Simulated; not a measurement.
# Pb2Sn4O8, r2SCAN: a self-consistent calculation at fixed positions

Program: an electronic-structure code (development build), plane waves with its own PAW datasets. The cell is a known structure type with other elements put in, then strained and with its atoms displaced. It was generated, and needn't be a real material.

## Input

Lengths are in Å, energies in eV and positions fractional. Keys for the starting density, mixing and convergence are left out.

```yaml
crystal:
  lattice:
    - [3.092934, -0.004499, 4.824081]
    - [0.041952, 9.227191, -0.035253]
    - [-2.625732, -0.030629, 4.7956]
  atoms:
    - { symbol: Pb, position: [0.924093, 0.74737, 0.02512] }
    - { symbol: Pb, position: [0.06941, 0.250926, 0.955575] }
    - { symbol: Sn, position: [0.660635, 0.949413, 0.644806] }
    - { symbol: Sn, position: [0.340404, 0.05039, 0.306507] }
    - { symbol: Sn, position: [0.363228, 0.442068, 0.274814] }
    - { symbol: Sn, position: [0.666685, 0.556424, 0.639902] }
    - { symbol: O, position: [0.632581, 0.94729, 0.014747] }
    - { symbol: O, position: [0.629304, 0.555189, 0.005327] }
    - { symbol: O, position: [0.986567, 0.994912, 0.353142] }
    - { symbol: O, position: [0.981387, 0.495448, 0.364065] }
    - { symbol: O, position: [0.38833, 0.057202, 0.633712] }
    - { symbol: O, position: [0.376877, 0.454588, 0.630983] }
    - { symbol: O, position: [0.379668, 0.252371, 0.156784] }
    - { symbol: O, position: [0.63475, 0.765727, 0.519451] }
kpoints:
  mp_grid: { grid: [4, 2, 4], shift: [0.5, 0.5, 0.0] }
magnetization:
  spin_polarized: false
scf:
  occupations: { method: fermi_dirac }
  lower_state_search: "off"
hamiltonian:
  pseudopotentials: { kind: paw }
  xc: r2scan
basis:
  ecutwfc: 500
```

## Result

- Free energy: -52537.6036 eV per cell, -3752.6860 eV per atom (its zero depends on the PAW datasets)
- Energy extrapolated to zero smearing: -52537.5804 eV per cell
- Valence electrons: 132
- k-points at the start of the run: 16
- Spin: not polarised

Electrons near each atom are the smooth valence density's integral over a sphere (radii in Å: Pb 1.40, Sn 1.40, O 0.95). The spheres may overlap, only waves up to 11 Å⁻¹ are summed, and the values aren't ionic charges.

| Atom | Electrons |
|---|---|
| Pb 1 | 11.83 |
| Pb 2 | 11.80 |
| Sn 3 | 13.44 |
| Sn 4 | 12.90 |
| Sn 5 | 13.11 |
| Sn 6 | 13.22 |
| O 7 | 5.80 |
| O 8 | 5.86 |
| O 9 | 5.83 |
| O 10 | 5.83 |
| O 11 | 5.83 |
| O 12 | 5.77 |
| O 13 | 5.83 |
| O 14 | 5.81 |

Long-wave Fourier components of the smooth valence density, as its integral over the cell times exp(-iG·r), in electrons:

| h k l | d, Å | Re | Im |
|---|---|---|---|
| 0 1 0 | 9.227 | 0.46 | 0.09 |
| 1 0 0 | 5.030 | -17.3 | 3.69 |
| 1 0 1 | 4.809 | -4.81 | -6.76 |
| 0 0 1 | 4.798 | -4.23 | -7.66 |
| 0 2 0 | 4.613 | 29.5 | 1.04 |
| 1 1 0 | 4.424 | -32.5 | 0.56 |
| 1 -1 0 | 4.408 | 32.6 | -1.28 |
| 0 1 -1 | 4.278 | 7.85 | -4.85 |
| 1 -1 1 | 4.278 | -8.76 | -4.56 |
| 1 1 1 | 4.251 | 10.3 | 3.73 |
| 0 1 1 | 4.237 | -11.9 | -4.46 |
| 1 2 0 | 3.407 | -24.9 | 1.02 |
| 1 -2 0 | 3.393 | -24.6 | 2.13 |
| 0 2 -1 | 3.345 | -32.0 | 2.38 |

This state isn't known to be the ground state.
